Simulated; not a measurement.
# O9P3KNi, r2SCAN +U: a self-consistent calculation at fixed positions

Program: an electronic-structure code (development build), plane waves with its own PAW datasets. The cell is a slab in vacuum. It was generated, and needn't be a real material.

## Input

Lengths are in Å, energies in eV and positions fractional. Keys for the starting density, mixing and convergence are left out.

```yaml
crystal:
  lattice:
    - [6.351083, 0.0, 0.0]
    - [-1.87584, -6.308571, 0.0]
    - [0.0, 0.0, 21.40887516]
  atoms:
    - { symbol: O, position: [0.821438, 0.59556, 0.41296087] }
    - { symbol: O, position: [0.597743, 0.888838, 0.40270065] }
    - { symbol: O, position: [0.586197, 0.57433, 0.6029684] }
    - { symbol: P, position: [0.964329, 0.429244, 0.3970316] }
    - { symbol: P, position: [0.339831, 0.735105, 0.43989873] }
    - { symbol: P, position: [0.614646, 0.767394, 0.55136782] }
    - { symbol: O, position: [0.51121, 0.907814, 0.58837498] }
    - { symbol: O, position: [0.231861, 0.552785, 0.39714846] }
    - { symbol: O, position: [0.389876, 0.661482, 0.49693209] }
    - { symbol: K, position: [0.22271, 0.193038, 0.55751067] }
    - { symbol: O, position: [0.958266, 0.224289, 0.43913311] }
    - { symbol: O, position: [0.209569, 0.927902, 0.45953095] }
    - { symbol: O, position: [0.873534, 0.879813, 0.5303308] }
    - { symbol: Ni, position: [0.904334, 0.89922, 0.4282005] }
kpoints:
  mp_grid: { grid: [3, 3, 1], shift: [0.5, 0.0, 0.0] }
magnetization:
  spin_polarized: false
scf:
  occupations: { method: fermi_dirac }
  lower_state_search: "off"
hamiltonian:
  pseudopotentials: { kind: paw }
  xc: r2scan
  hubbard:
    projectors: all-electron-ortho-atomic
    sites: [{ species: Ni, l: d, u_eff: 6.51 }]
efield:
  axis: 3
  dipole_correction: true
basis:
  ecutwfc: 500
```

## Result

- Free energy: -14775.3843 eV per cell, -1055.3846 eV per atom (its zero depends on the PAW datasets)
- Energy extrapolated to zero smearing: -14775.2508 eV per cell
- Valence electrons: 96
- k-points at the start of the run: 5
- Spin: not polarised

Electrons near each atom are the smooth valence density's integral over a sphere (radii in Å: O 0.95, P 1.39, K 1.40, Ni 1.38). The spheres may overlap, only waves up to 11 Å⁻¹ are summed, and the values aren't ionic charges.

| Atom | Electrons |
|---|---|
| O 1 | 5.71 |
| O 2 | 5.60 |
| O 3 | 5.61 |
| P 4 | 6.75 |
| P 5 | 8.80 |
| P 6 | 7.73 |
| O 7 | 5.81 |
| O 8 | 6.05 |
| O 9 | 6.13 |
| K 10 | 7.80 |
| O 11 | 5.73 |
| O 12 | 5.67 |
| O 13 | 5.68 |
| Ni 14 | 17.53 |

Eigenvalues of the Hubbard occupation matrices (for one spin):

- Ni 14 3d: 0.24 0.96 0.99 1.00 1.00

Long-wave Fourier components of the smooth valence density, as the integral over the cell of the density times exp(-iG·r), in electrons:

| h k l | d, Å | Re | Im |
|---|---|---|---|
| 0 0 1 | 21.409 | -85.1 | -13.9 |
| 0 0 2 | 10.704 | 56.4 | 23.2 |
| 0 0 3 | 7.136 | -20.1 | -25.5 |
| 0 1 0 | 6.309 | 14.1 | 28.5 |
| 1 0 0 | 6.088 | 7.92 | 4.88 |
| 0 1 1 | 6.051 | -8.80 | -26.3 |
| 0 1 -1 | 6.051 | -19.7 | -24.4 |
| 1 0 1 | 5.856 | -5.02 | -17.5 |
| 1 0 -1 | 5.856 | -10.6 | 10.6 |
| 0 1 2 | 5.435 | 4.28 | 19.4 |
| 0 1 -2 | 5.435 | 23.4 | 14.7 |
| 0 0 4 | 5.352 | -12.2 | 20.9 |
| 1 0 2 | 5.292 | 2.12 | 23.2 |
| 1 0 -2 | 5.292 | 12.4 | -24.0 |

This state isn't known to be the ground state. Spin polarisation was switched off, and a magnetic state may lie much lower.
